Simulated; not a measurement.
# YSi2, r2SCAN0: a self-consistent calculation at fixed positions

Program: an electronic-structure code (development build), plane waves with its own PAW datasets. The cell is a known structure type with other elements put in, at an estimated volume. It was generated, and needn't be a real material.

## Input

Lengths are in Å, energies in eV and positions fractional. Keys for the starting density, mixing and convergence are left out.

```yaml
crystal:
  lattice:
    - [1.864551, 3.229495, 0.0]
    - [-1.864551, 3.229495, 0.0]
    - [0.0, 0.0, 4.341138]
  atoms:
    - { symbol: "Y", position: [0.0, 0.0, 0.0] }
    - { symbol: Si, position: [0.3333, 0.3334, 0.5] }
    - { symbol: Si, position: [0.6666, 0.6667, 0.5] }
kpoints:
  mp_grid: { grid: [3, 3, 3], shift: [0, 0, 0] }
magnetization:
  spin_polarized: false
scf:
  occupations: { method: fermi_dirac }
hamiltonian:
  pseudopotentials: { kind: paw }
  xc: r2scan0
basis:
  ecutwfc: 500
```

## Result

The hybrid ran on the mesh above. Its free energy and density were then corrected to a 6×6×4 mesh, by adding the change that an r2SCAN run showed between the two meshes.

- Free energy: -5138.1504 eV per cell, -1712.7168 eV per atom (its zero depends on the PAW datasets)
- Valence electrons: 19
- k-points at the start of the run: 8
- Spin: not polarised

Electrons near each atom are the smooth valence density's integral over a sphere (radii in Å: Y 1.40, Si 1.40). The spheres may overlap, only waves up to 11 Å⁻¹ are summed, and the values aren't ionic charges.

| Atom | Electrons |
|---|---|
| Y 1 | 8.93 |
| Si 2 | 4.11 |
| Si 3 | 4.11 |

Long-wave Fourier components of the smooth valence density, as its integral over the cell times exp(-iG·r), in electrons:

| h k l | d, Å | Re | Im |
|---|---|---|---|
| 0 0 1 | 4.341 | 2.91 | 0.00 |
| 0 1 0 | 3.229 | 4.31 | 0.00 |
| 1 0 0 | 3.229 | 4.31 | 0.00 |
| 1 1 0 | 3.229 | 4.31 | 0.00 |
| 0 1 1 | 2.591 | 4.95 | 0.00 |
| 0 1 -1 | 2.591 | 4.95 | 0.00 |
| 1 0 1 | 2.591 | 4.95 | 0.00 |
| 1 0 -1 | 2.591 | 4.95 | 0.00 |
| 1 1 1 | 2.591 | 4.96 | 0.00 |
| 1 1 -1 | 2.591 | 4.96 | 0.00 |
| 0 0 2 | 2.171 | 3.63 | 0.00 |
| 1 -1 0 | 1.865 | 2.22 | 0.00 |
| 1 2 0 | 1.865 | 2.22 | 0.00 |
| 2 1 0 | 1.865 | 2.22 | 0.00 |

This state isn't known to be the ground state.
